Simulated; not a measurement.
# Ga2Cu, a composed functional: a self-consistent calculation at fixed positions

Program: an electronic-structure code (development build), plane waves with its own PAW datasets. The cell is strained, with displaced atoms. It was generated, and needn't be a real material.

## Input

Lengths are in Å, energies in eV and positions fractional. Keys for the starting density, mixing and convergence are left out.

```yaml
crystal:
  lattice:
    - [2.833028, -0.011289, -0.003829]
    - [-0.011289, 2.857484, -0.020746]
    - [-0.007901, -0.042805, 5.812914]
  atoms:
    - { symbol: Ga, position: [0.47327, 0.504943, 0.304466], spin: 0.0 }
    - { symbol: Ga, position: [0.523142, 0.470098, 0.70319], spin: 0.0 }
    - { symbol: Cu, position: [0.994829, 0.994371, 0.998498], spin: 1.0 }
kpoints:
  mp_grid: { grid: [4, 4, 2], shift: [0, 0, 0] }
magnetization:
  spin_polarized: true
scf:
  occupations: { method: fermi_dirac }
hamiltonian:
  pseudopotentials: { kind: paw }
  xc: { exchange: pbesol, correlation: pbesol, exx: { coeff: 0.077 } }
basis:
  ecutwfc: 420
```

## Result

The hybrid ran on the mesh above. Its free energy and density were then corrected to a 6×6×3 mesh, by adding the change that a PBEsol run showed between the two meshes.

- Free energy: -14085.5439 eV per cell, -4695.1813 eV per atom (its zero depends on the PAW datasets)
- Valence electrons: 45
- k-points at the start of the run: 20
- Spin: collinear, with every site's spin moment under 0.01 μB

Electrons near each atom are the smooth valence density's integral over a sphere (radii in Å: Ga 1.40, Cu 1.40). The spheres may overlap, only waves up to 11 Å⁻¹ are summed, and the values aren't ionic charges.

| Atom | Electrons |
|---|---|
| Ga 1 | 12.07 |
| Ga 2 | 12.10 |
| Cu 3 | 18.59 |

Long-wave Fourier components of the smooth valence density, as its integral over the cell times exp(-iG·r), in electrons:

| h k l | d, Å | Re | Im |
|---|---|---|---|
| 0 0 1 | 5.812 | 10.3 | 0.34 |
| 0 0 2 | 2.906 | 0.09 | 0.96 |
| 0 1 0 | 2.857 | -3.28 | -0.88 |
| 1 0 0 | 2.833 | -3.18 | 0.27 |
| 0 1 -1 | 2.579 | 16.9 | 0.70 |
| 0 1 1 | 2.549 | 20.2 | 0.97 |
| 1 0 -1 | 2.549 | 20.9 | 0.58 |
| 1 0 1 | 2.544 | 16.0 | 0.53 |
| 0 1 -2 | 2.053 | 23.6 | 1.72 |
| 1 0 -2 | 2.031 | 21.2 | 0.73 |
| 1 0 2 | 2.026 | 23.7 | 0.14 |
| 0 1 2 | 2.023 | 21.6 | 0.93 |
| 1 -1 0 | 2.020 | 24.9 | -0.94 |
| 1 1 0 | 2.004 | 25.2 | 2.02 |

This state isn't known to be the ground state.
